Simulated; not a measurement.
# Sn2Eu2Si2, a composed functional: a self-consistent calculation at fixed positions

Program: an electronic-structure code (development build), plane waves with its own PAW datasets. The cell is a known structure type with other elements put in, then strained and with its atoms displaced. It was generated, and needn't be a real material.

## Input

Lengths are in Å, energies in eV and positions fractional. Keys for the starting density, mixing and convergence are left out.

```yaml
crystal:
  lattice:
    - [4.586739, 0.051918, -0.01208]
    - [-2.248407, 3.859578, 0.020216]
    - [-0.023129, 0.031342, 8.60617]
  atoms:
    - { symbol: Sn, position: [0.330588, 0.653366, 0.262076] }
    - { symbol: Sn, position: [0.642506, 0.324391, 0.759379] }
    - { symbol: Eu, position: [0.007509, 0.99805, 0.004166] }
    - { symbol: Eu, position: [0.984209, 0.012113, 0.49936] }
    - { symbol: Si, position: [0.354055, 0.670365, 0.739067] }
    - { symbol: Si, position: [0.674396, 0.326768, 0.241206] }
kpoints:
  mp_grid: { grid: [5, 5, 2], shift: [0.0, 0.0, 0.5] }
magnetization:
  spin_polarized: false
scf:
  occupations: { method: fermi_dirac }
  lower_state_search: standard
hamiltonian:
  pseudopotentials: { kind: paw }
  xc: { exchange: r2scan, correlation: pbe }
basis:
  ecutwfc: 500
```

## Result

- Free energy: -30900.4735 eV per cell, -5150.0789 eV per atom (its zero depends on the PAW datasets)
- Energy extrapolated to zero smearing: -30900.3522 eV per cell
- Valence electrons: 70
- k-points at the start of the run: 25
- Spin: not polarised

Electrons near each atom are the smooth valence density's integral over a sphere (radii in Å: Sn 1.40, Eu 1.40, Si 1.40). The spheres may overlap, only waves up to 11 Å⁻¹ are summed, and the values aren't ionic charges.

| Atom | Electrons |
|---|---|
| Sn 1 | 12.40 |
| Sn 2 | 12.42 |
| Eu 3 | 14.66 |
| Eu 4 | 14.68 |
| Si 5 | 3.30 |
| Si 6 | 3.28 |

Long-wave Fourier components of the smooth valence density, as its integral over the cell times exp(-iG·r), in electrons:

| h k l | d, Å | Re | Im |
|---|---|---|---|
| 0 0 1 | 8.606 | -0.27 | -0.46 |
| 0 0 2 | 4.303 | -0.19 | 1.73 |
| 1 0 0 | 3.989 | 10.3 | -0.12 |
| 1 -1 0 | 3.910 | 12.7 | 1.44 |
| 0 1 0 | 3.885 | 11.3 | -1.48 |
| 1 0 -1 | 3.621 | 12.8 | 1.54 |
| 1 0 1 | 3.618 | -12.7 | -2.33 |
| 1 -1 -1 | 3.571 | -13.8 | -4.13 |
| 0 1 1 | 3.550 | 13.3 | 0.47 |
| 1 -1 1 | 3.549 | 14.2 | -3.72 |
| 0 1 -1 | 3.531 | -12.8 | -1.02 |
| 1 0 -2 | 2.927 | 28.1 | 2.56 |
| 1 0 2 | 2.924 | 28.7 | -0.37 |
| 1 -1 -2 | 2.906 | 26.3 | 2.33 |

This state isn't known to be the ground state.
